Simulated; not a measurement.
# Pb2O7N2F2, PBE: a self-consistent calculation at fixed positions

Program: an electronic-structure code (development build), plane waves with its own PAW datasets. The cell is a slab in vacuum. It was generated, and needn't be a real material.

## Input

Lengths are in Å, energies in eV and positions fractional. Keys for the starting density, mixing and convergence are left out.

```yaml
crystal:
  lattice:
    - [4.940465, 0.0, 0.0]
    - [2.304276, 7.577376, 0.0]
    - [0.0, 0.0, 15.952707]
  atoms:
    - { symbol: Pb, position: [0.126017, 0.753385, 0.040452] }
    - { symbol: Pb, position: [0.885752, 0.241054, 0.044994] }
    - { symbol: O, position: [0.294573, 0.757521, 0.206127] }
    - { symbol: O, position: [0.059011, 0.232861, 0.207052] }
    - { symbol: O, position: [0.697825, 0.615218, 0.141409] }
    - { symbol: O, position: [0.305372, 0.369732, 0.280036] }
    - { symbol: O, position: [0.686843, 0.612597, 0.266072] }
    - { symbol: O, position: [0.275348, 0.374443, 0.132401] }
    - { symbol: "N", position: [0.559137, 0.673156, 0.207643] }
    - { symbol: "N", position: [0.219743, 0.325976, 0.209005] }
    - { symbol: F, position: [0.76464, 0.993138, 0.280135] }
    - { symbol: F, position: [0.772463, 0.998213, 0.122479] }
    - { symbol: O, position: [0.291457, 0.994339, 0.046972] }
kpoints:
  mp_grid: { grid: [4, 3, 1], shift: [0.0, 0.0, 0.0] }
magnetization:
  spin_polarized: false
scf:
  occupations: { method: fermi_dirac }
  lower_state_search: "off"
hamiltonian:
  pseudopotentials: { kind: paw }
  xc: pbe
basis:
  ecutwfc: 420
```

## Result

- Free energy: -30150.6810 eV per cell, -2319.2832 eV per atom (its zero depends on the PAW datasets)
- Energy extrapolated to zero smearing: -30150.4408 eV per cell
- Valence electrons: 94
- k-points at the start of the run: 7
- Spin: not polarised

Electrons near each atom are the smooth valence density's integral over a sphere (radii in Å: Pb 1.40, O 0.95, N 1.02, F 0.96). The spheres may overlap, only waves up to 11 Å⁻¹ are summed, and the values aren't ionic charges.

| Atom | Electrons |
|---|---|
| Pb 1 | 11.75 |
| Pb 2 | 11.73 |
| O 3 | 5.81 |
| O 4 | 5.93 |
| O 5 | 5.91 |
| O 6 | 5.75 |
| O 7 | 6.12 |
| O 8 | 5.78 |
| N 9 | 7.00 |
| N 10 | 6.41 |
| F 11 | 6.38 |
| F 12 | 6.55 |
| O 13 | 5.42 |

Long-wave Fourier components of the smooth valence density, as its integral over the cell times exp(-iG·r), in electrons:

| h k l | d, Å | Re | Im |
|---|---|---|---|
| 0 0 1 | 15.953 | 47.0 | -62.5 |
| 0 0 2 | 7.976 | -10.4 | -38.9 |
| 0 1 0 | 7.577 | 0.74 | -0.13 |
| 0 1 1 | 6.845 | 4.65 | 4.50 |
| 0 1 -1 | 6.845 | 5.43 | -3.63 |
| 0 1 2 | 5.494 | 10.9 | -0.40 |
| 0 1 -2 | 5.494 | 10.7 | 0.69 |
| 0 0 3 | 5.318 | -0.46 | -2.50 |
| 1 0 0 | 4.727 | 9.28 | -2.92 |
| 1 1 0 | 4.666 | 5.70 | -3.36 |
| 1 0 1 | 4.532 | 12.5 | -4.32 |
| 1 0 -1 | 4.532 | 12.2 | -5.03 |
| 1 1 1 | 4.479 | 9.27 | -1.99 |
| 1 1 -1 | 4.479 | 11.7 | -8.07 |

This state isn't known to be the ground state.
